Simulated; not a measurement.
# Hf4Fe8, a composed functional: a self-consistent calculation at fixed positions

Program: an electronic-structure code (development build), plane waves with its own PAW datasets. The cell is a known structure type with other elements put in, at an estimated volume. It was generated, and needn't be a real material.

## Input

Lengths are in Å, energies in eV and positions fractional. Keys for the starting density, mixing and convergence are left out.

```yaml
crystal:
  lattice:
    - [5.128813, 0.0, 0.0]
    - [-2.564406, 4.441682, 0.0]
    - [0.0, 0.0, 8.377093]
  atoms:
    - { symbol: Hf, position: [0.3333, 0.6667, 0.058] }
    - { symbol: Hf, position: [0.6666, 0.3333, 0.558] }
    - { symbol: Hf, position: [0.3333, 0.6667, 0.442] }
    - { symbol: Hf, position: [0.6667, 0.3334, 0.942] }
    - { symbol: Fe, position: [0.833, 0.666, 0.25] }
    - { symbol: Fe, position: [0.167, 0.833, 0.75] }
    - { symbol: Fe, position: [0.334, 0.167, 0.25] }
    - { symbol: Fe, position: [0.167, 0.334, 0.75] }
    - { symbol: Fe, position: [0.833, 0.167, 0.25] }
    - { symbol: Fe, position: [0.666, 0.833, 0.75] }
    - { symbol: Fe, position: [0.0, 0.0, 0.0] }
    - { symbol: Fe, position: [0.0, 0.0, 0.5] }
kpoints:
  mp_grid: { grid: [4, 4, 2], shift: [0.0, 0.0, 0.5] }
magnetization:
  spin_polarized: false
scf:
  occupations: { method: methfessel_paxton, width: 0.104 }
  lower_state_search: "off"
hamiltonian:
  pseudopotentials: { kind: paw }
  xc: { exchange: rpbe, correlation: lyp }
basis:
  ecutwfc: 420
```

## Result

- Free energy: -98774.5396 eV per cell, -8231.2116 eV per atom (its zero depends on the PAW datasets)
- Energy extrapolated to zero smearing: -98774.5380 eV per cell
- Valence electrons: 232
- k-points at the start of the run: 10
- Spin: not polarised

Electrons near each atom are the smooth valence density's integral over a sphere (radii in Å: Hf 1.40, Fe 1.40). The spheres may overlap, only waves up to 11 Å⁻¹ are summed, and the values aren't ionic charges.

| Atom | Electrons |
|---|---|
| Hf 1 | 23.88 |
| Hf 2 | 23.88 |
| Hf 3 | 23.88 |
| Hf 4 | 23.88 |
| Fe 5 | 15.75 |
| Fe 6 | 15.75 |
| Fe 7 | 15.75 |
| Fe 8 | 15.75 |
| Fe 9 | 15.75 |
| Fe 10 | 15.75 |
| Fe 11 | 15.76 |
| Fe 12 | 15.76 |

Long-wave Fourier components of the smooth valence density, as its integral over the cell times exp(-iG·r), in electrons:

| h k l | d, Å | Re | Im |
|---|---|---|---|
| 0 1 0 | 4.442 | -1.75 | 0.01 |
| 1 0 0 | 4.442 | -1.75 | -0.01 |
| 1 -1 0 | 4.442 | -1.76 | -0.01 |
| 0 0 2 | 4.189 | 8.37 | 0.00 |
| 0 1 1 | 3.924 | 2.13 | 0.00 |
| 0 1 -1 | 3.924 | -2.15 | 0.01 |
| 1 0 1 | 3.924 | -2.13 | 0.00 |
| 1 0 -1 | 3.924 | 2.15 | 0.01 |
| 1 -1 1 | 3.924 | 2.13 | 0.01 |
| 1 -1 -1 | 3.924 | -2.13 | -0.01 |
| 0 1 2 | 3.047 | -14.4 | 0.00 |
| 0 1 -2 | 3.047 | -14.3 | 0.01 |
| 1 0 2 | 3.047 | -14.4 | 0.00 |
| 1 0 -2 | 3.047 | -14.3 | -0.01 |

This state isn't known to be the ground state.
